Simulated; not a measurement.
# Rh2TbSi2, r2SCAN: a self-consistent calculation at fixed positions

Program: an electronic-structure code (development build), plane waves with its own PAW datasets. The cell matches entry 1537997 of the Crystallography Open Database, at 1.044 times its volume per atom.

## Input

Lengths are in Å, energies in eV and positions fractional. Keys for the starting density, mixing and convergence are left out.

```yaml
crystal:
  lattice:
    - [0.0, 4.094681, 0.0]
    - [4.094681, 0.0, 0.0]
    - [2.04734, 2.04734, -5.046083]
  atoms:
    - { symbol: Rh, position: [0.75, 0.25, 0.5] }
    - { symbol: Rh, position: [0.25, 0.75, 0.5] }
    - { symbol: Tb, position: [0.0, 0.0, 0.0] }
    - { symbol: Si, position: [0.377, 0.377, 0.246] }
    - { symbol: Si, position: [0.623, 0.623, 0.754] }
kpoints:
  mp_grid: { grid: [5, 5, 4], shift: [0.0, 0.0, 0.0] }
magnetization:
  spin_polarized: false
scf:
  occupations: { method: cold, width: 0.0294 }
hamiltonian:
  pseudopotentials: { kind: paw }
  xc: r2scan
basis:
  ecutwfc: 500
```

## Result

- Free energy: -24065.7074 eV per cell, -4813.1415 eV per atom (its zero depends on the PAW datasets)
- Energy extrapolated to zero smearing: -24065.7072 eV per cell
- Valence electrons: 61
- k-points at the start of the run: 51 (the crystal's symmetry wasn't imposed)
- Spin: not polarised

Electrons near each atom are the smooth valence density's integral over a sphere (radii in Å: Rh 1.40, Tb 1.40, Si 1.40). The spheres may overlap, only waves up to 11 Å⁻¹ are summed, and the values aren't ionic charges.

| Atom | Electrons |
|---|---|
| Rh 1 | 16.55 |
| Rh 2 | 16.55 |
| Tb 3 | 16.76 |
| Si 4 | 3.80 |
| Si 5 | 3.80 |

Long-wave Fourier components of the smooth valence density, as its integral over the cell times exp(-iG·r), in electrons:

| h k l | d, Å | Re | Im |
|---|---|---|---|
| 0 0 1 | 5.046 | -13.1 | 0.00 |
| 0 1 0 | 3.794 | 10.9 | 0.00 |
| 1 0 0 | 3.794 | 10.9 | 0.00 |
| 0 1 1 | 3.794 | 10.9 | 0.00 |
| 1 0 1 | 3.794 | 10.9 | 0.00 |
| 1 -1 0 | 2.895 | -7.69 | 0.00 |
| 1 1 1 | 2.895 | -7.69 | 0.00 |
| 0 1 -1 | 2.599 | 11.1 | 0.00 |
| 1 0 -1 | 2.599 | 11.1 | 0.00 |
| 0 1 2 | 2.599 | 11.1 | 0.00 |
| 1 0 2 | 2.599 | 11.1 | 0.00 |
| 0 0 2 | 2.523 | 26.8 | 0.00 |
| 1 1 0 | 2.511 | 27.9 | 0.00 |
| 1 -1 1 | 2.511 | 27.9 | 0.00 |

This state isn't known to be the ground state.
